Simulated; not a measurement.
# Cd8As6, r2SCAN: a self-consistent calculation at fixed positions

Program: an electronic-structure code (development build), plane waves with its own PAW datasets. The cell is a known structure type with other elements put in, then strained and with its atoms displaced. It was generated, and needn't be a real material.

## Input

Lengths are in Å, energies in eV and positions fractional. Keys for the starting density, mixing and convergence are left out.

```yaml
crystal:
  lattice:
    - [-0.05201, 4.371934, 0.01036]
    - [8.284113, -2.284261, 0.007857]
    - [-1.002197, 2.174139, -9.802857]
  atoms:
    - { symbol: Cd, position: [0.214818, 0.885278, 0.340049] }
    - { symbol: Cd, position: [0.732612, 0.132649, 0.677589] }
    - { symbol: Cd, position: [0.388698, 0.782501, 0.95265] }
    - { symbol: Cd, position: [0.683883, 0.239127, 0.038418] }
    - { symbol: Cd, position: [0.028106, 0.7414, 0.670903] }
    - { symbol: Cd, position: [0.898426, 0.212934, 0.329485] }
    - { symbol: Cd, position: [0.402759, 0.467762, 0.625669] }
    - { symbol: Cd, position: [0.548893, 0.52408, 0.360609] }
    - { symbol: As, position: [0.135913, 0.068446, 0.889947] }
    - { symbol: As, position: [0.990957, 0.971414, 0.079601] }
    - { symbol: As, position: [0.112108, 0.505543, 0.176774] }
    - { symbol: As, position: [0.934353, 0.469413, 0.810335] }
    - { symbol: As, position: [0.463898, 0.254188, 0.486363] }
    - { symbol: As, position: [0.617163, 0.771074, 0.53757] }
kpoints:
  mp_grid: { grid: [4, 3, 2], shift: [0.5, 0.0, 0.5] }
magnetization:
  spin_polarized: false
scf:
  occupations: { method: cold, width: 0.0101 }
  lower_state_search: "off"
hamiltonian:
  pseudopotentials: { kind: paw }
  xc: r2scan
basis:
  ecutwfc: 500
```

## Result

- Free energy: -95327.9407 eV per cell, -6809.1386 eV per atom (its zero depends on the PAW datasets)
- Energy extrapolated to zero smearing: -95327.9407 eV per cell
- Valence electrons: 250
- k-points at the start of the run: 12
- Spin: not polarised

Electrons near each atom are the smooth valence density's integral over a sphere (radii in Å: Cd 1.40, As 1.40). The spheres may overlap, only waves up to 11 Å⁻¹ are summed, and the values aren't ionic charges.

| Atom | Electrons |
|---|---|
| Cd 1 | 18.51 |
| Cd 2 | 18.54 |
| Cd 3 | 18.57 |
| Cd 4 | 18.57 |
| Cd 5 | 18.78 |
| Cd 6 | 18.84 |
| Cd 7 | 19.17 |
| Cd 8 | 18.82 |
| As 9 | 14.28 |
| As 10 | 14.27 |
| As 11 | 13.83 |
| As 12 | 13.95 |
| As 13 | 14.58 |
| As 14 | 14.18 |

Long-wave Fourier components of the smooth valence density, as its integral over the cell times exp(-iG·r), in electrons:

| h k l | d, Å | Re | Im |
|---|---|---|---|
| 0 0 1 | 9.806 | -18.7 | 5.85 |
| 0 1 0 | 8.214 | -1.77 | -8.00 |
| 0 1 -1 | 6.634 | 34.1 | -1.56 |
| 0 1 1 | 6.006 | 12.3 | -4.34 |
| 0 0 2 | 4.903 | 5.96 | 0.16 |
| 0 1 -2 | 4.410 | 17.1 | -7.86 |
| 1 -1 1 | 4.172 | -27.8 | -0.13 |
| 1 -1 0 | 4.135 | -16.0 | -0.57 |
| 1 0 0 | 4.132 | 2.69 | 1.04 |
| 0 2 0 | 4.107 | -11.6 | -0.64 |
| 1 0 1 | 4.081 | 23.8 | -8.64 |
| 0 1 2 | 4.035 | 20.4 | 10.2 |
| 0 2 -1 | 3.932 | -1.47 | 8.26 |
| 0 2 1 | 3.659 | 25.9 | -8.64 |

This state isn't known to be the ground state.
